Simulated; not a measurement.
# GaHGeK, BLYP: a self-consistent calculation at fixed positions

Program: an electronic-structure code (development build), plane waves with its own PAW datasets. The cell is a known structure type with other elements put in, then strained and with its atoms displaced. It was generated, and needn't be a real material.

## Input

Lengths are in Å, energies in eV and positions fractional. Keys for the starting density, mixing and convergence are left out.

```yaml
crystal:
  lattice:
    - [2.122433, 3.678415, 0.004618]
    - [-2.137158, 3.686916, -0.008308]
    - [0.014946, -0.002463, 4.899871]
  atoms:
    - { symbol: Ga, position: [0.699423, 0.693745, 0.535347] }
    - { symbol: H, position: [0.667668, 0.695961, 0.927801] }
    - { symbol: Ge, position: [0.328284, 0.334713, 0.445741] }
    - { symbol: K, position: [0.976099, 0.988386, 0.003162] }
kpoints:
  mp_grid: { grid: [5, 5, 4], shift: [0.0, 0.5, 0.5] }
magnetization:
  spin_polarized: false
scf:
  occupations: { method: fermi_dirac }
  lower_state_search: "off"
hamiltonian:
  pseudopotentials: { kind: paw }
  xc: blyp
basis:
  ecutwfc: 420
```

## Result

- Free energy: -9657.0065 eV per cell, -2414.2516 eV per atom (its zero depends on the PAW datasets)
- Energy extrapolated to zero smearing: -9656.9643 eV per cell
- Valence electrons: 37
- k-points at the start of the run: 50
- Spin: not polarised

Electrons near each atom are the smooth valence density's integral over a sphere (radii in Å: Ga 1.40, H 0.66, Ge 1.40, K 1.40). The spheres may overlap, only waves up to 11 Å⁻¹ are summed, and the values aren't ionic charges.

| Atom | Electrons |
|---|---|
| Ga 1 | 12.17 |
| H 2 | 0.64 |
| Ge 3 | 13.03 |
| K 4 | 7.94 |

Long-wave Fourier components of the smooth valence density, as its integral over the cell times exp(-iG·r), in electrons:

| h k l | d, Å | Re | Im |
|---|---|---|---|
| 0 0 1 | 4.900 | -14.3 | -1.31 |
| 0 1 0 | 3.694 | -3.34 | 1.36 |
| 1 1 0 | 3.683 | -8.24 | 3.63 |
| 1 0 0 | 3.681 | -2.82 | 1.65 |
| 0 1 -1 | 2.958 | 17.3 | -0.20 |
| 1 0 1 | 2.950 | 6.62 | 1.61 |
| 1 1 -1 | 2.945 | 11.7 | -1.48 |
| 1 1 1 | 2.942 | 20.2 | -1.89 |
| 0 1 1 | 2.941 | 7.42 | 1.29 |
| 1 0 -1 | 2.936 | 16.6 | 0.29 |
| 0 0 2 | 2.450 | 18.4 | 2.32 |
| 1 2 0 | 2.131 | 17.5 | -2.90 |
| 1 -1 0 | 2.130 | 18.6 | 0.39 |
| 2 1 0 | 2.123 | 17.2 | -2.48 |

This state isn't known to be the ground state.
